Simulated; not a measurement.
# NiSi3Bi4, PBE: a self-consistent calculation at fixed positions

Program: an electronic-structure code (development build), plane waves with its own PAW datasets. The cell is a known structure type with other elements put in, then strained and with its atoms displaced. It was generated, and needn't be a real material.

## Input

Lengths are in Å, energies in eV and positions fractional. Keys for the starting density, mixing and convergence are left out.

```yaml
crystal:
  lattice:
    - [-0.02199, 5.837038, 0.032848]
    - [5.816711, -0.02199, 0.007886]
    - [2.889451, 2.87458, -5.847296]
  atoms:
    - { symbol: Ni, position: [0.994017, 0.966837, 0.985542] }
    - { symbol: Si, position: [0.4939, 0.505275, 0.002737] }
    - { symbol: Bi, position: [0.638848, 0.104033, 0.243182] }
    - { symbol: Bi, position: [0.858472, 0.86297, 0.743548] }
    - { symbol: Bi, position: [0.110731, 0.637064, 0.246439] }
    - { symbol: Bi, position: [0.370243, 0.35175, 0.766626] }
    - { symbol: Si, position: [0.230464, 0.754578, 0.499798] }
    - { symbol: Si, position: [0.77767, 0.250787, 0.496692] }
kpoints:
  mp_grid: { grid: [4, 4, 3], shift: [0.0, 0.0, 0.5] }
magnetization:
  spin_polarized: false
scf:
  occupations: { method: fermi_dirac }
  lower_state_search: "off"
hamiltonian:
  pseudopotentials: { kind: paw }
  xc: pbe
basis:
  ecutwfc: 420
```

## Result

- Free energy: -57327.8328 eV per cell, -7165.9791 eV per atom (its zero depends on the PAW datasets)
- Energy extrapolated to zero smearing: -57327.7967 eV per cell
- Valence electrons: 90
- k-points at the start of the run: 26
- Spin: not polarised

Electrons near each atom are the smooth valence density's integral over a sphere (radii in Å: Ni 1.38, Si 1.40, Bi 1.40). The spheres may overlap, only waves up to 11 Å⁻¹ are summed, and the values aren't ionic charges.

| Atom | Electrons |
|---|---|
| Ni 1 | 17.90 |
| Si 2 | 3.56 |
| Bi 3 | 13.04 |
| Bi 4 | 13.29 |
| Bi 5 | 13.21 |
| Bi 6 | 13.05 |
| Si 7 | 3.52 |
| Si 8 | 3.58 |

Long-wave Fourier components of the smooth valence density, as its integral over the cell times exp(-iG·r), in electrons:

| h k l | d, Å | Re | Im |
|---|---|---|---|
| 0 0 1 | 5.867 | 15.4 | 1.35 |
| 1 0 0 | 5.250 | 15.3 | 2.54 |
| 0 1 0 | 5.217 | 15.8 | 4.71 |
| 0 1 1 | 5.206 | 14.3 | 2.52 |
| 1 0 1 | 5.203 | 12.5 | -1.07 |
| 1 -1 0 | 4.136 | 13.6 | -2.84 |
| 1 1 1 | 4.104 | 12.9 | 3.51 |
| 1 -1 -1 | 3.390 | 17.1 | -38.9 |
| 1 1 0 | 3.379 | 14.7 | 38.7 |
| 1 -1 1 | 3.371 | 19.9 | 33.8 |
| 1 1 2 | 3.348 | 21.0 | -28.9 |
| 1 0 -1 | 3.266 | 10.9 | -0.04 |
| 0 1 -1 | 3.250 | 10.5 | 1.37 |
| 0 1 2 | 3.242 | 11.9 | 2.57 |

This state isn't known to be the ground state.
